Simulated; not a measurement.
# Mg2Sb2Eu, r2SCAN: a self-consistent calculation at fixed positions

Program: an electronic-structure code (development build), plane waves with its own PAW datasets. The cell matches entry 7222675 of the Crystallography Open Database, at 1.043 times its volume per atom.

## Input

Lengths are in Å, energies in eV and positions fractional. Keys for the starting density, mixing and convergence are left out.

```yaml
crystal:
  lattice:
    - [4.76164, 0.0, 0.0]
    - [-2.38082, 4.123702, 0.0]
    - [0.0, 0.0, 7.833632]
  atoms:
    - { symbol: Mg, position: [0.3333, 0.6667, 0.6308] }
    - { symbol: Mg, position: [0.6667, 0.3333, 0.3692] }
    - { symbol: Sb, position: [0.6667, 0.3333, 0.7471] }
    - { symbol: Sb, position: [0.3333, 0.6667, 0.2529] }
    - { symbol: Eu, position: [0.0, 0.0, 0.0] }
kpoints:
  mp_grid: { grid: [5, 5, 3], shift: [0.0, 0.0, 0.0] }
magnetization:
  spin_polarized: false
scf:
  occupations: { method: fermi_dirac, width: 0.0302 }
  lower_state_search: standard
hamiltonian:
  pseudopotentials: { kind: paw }
  xc: r2scan
basis:
  ecutwfc: 500
```

## Result

- Free energy: -25627.9738 eV per cell, -5125.5948 eV per atom (its zero depends on the PAW datasets)
- Energy extrapolated to zero smearing: -25627.9549 eV per cell
- Valence electrons: 67
- k-points at the start of the run: 24
- Spin: not polarised

Electrons near each atom are the smooth valence density's integral over a sphere (radii in Å: Mg 1.40, Sb 1.40, Eu 1.40). The spheres may overlap, only waves up to 11 Å⁻¹ are summed, and the values aren't ionic charges.

| Atom | Electrons |
|---|---|
| Mg 1 | 8.81 |
| Mg 2 | 8.81 |
| Sb 3 | 13.25 |
| Sb 4 | 13.25 |
| Eu 5 | 14.66 |

Long-wave Fourier components of the smooth valence density, as its integral over the cell times exp(-iG·r), in electrons:

| h k l | d, Å | Re | Im |
|---|---|---|---|
| 0 0 1 | 7.834 | 2.12 | 0.00 |
| 0 1 0 | 4.124 | -7.05 | 0.00 |
| 1 0 0 | 4.124 | -7.05 | 0.00 |
| 1 -1 0 | 4.124 | -7.07 | 0.00 |
| 0 0 2 | 3.917 | -11.1 | 0.00 |
| 0 1 1 | 3.649 | 24.9 | 0.00 |
| 0 1 -1 | 3.649 | 8.29 | 0.00 |
| 1 0 1 | 3.649 | 8.29 | 0.00 |
| 1 0 -1 | 3.649 | 24.9 | 0.00 |
| 1 -1 1 | 3.649 | 24.9 | 0.00 |
| 1 -1 -1 | 3.649 | 8.30 | 0.00 |
| 0 1 2 | 2.840 | 29.5 | 0.00 |
| 0 1 -2 | 2.840 | 6.84 | 0.00 |
| 1 0 2 | 2.840 | 6.84 | 0.00 |

This state isn't known to be the ground state.
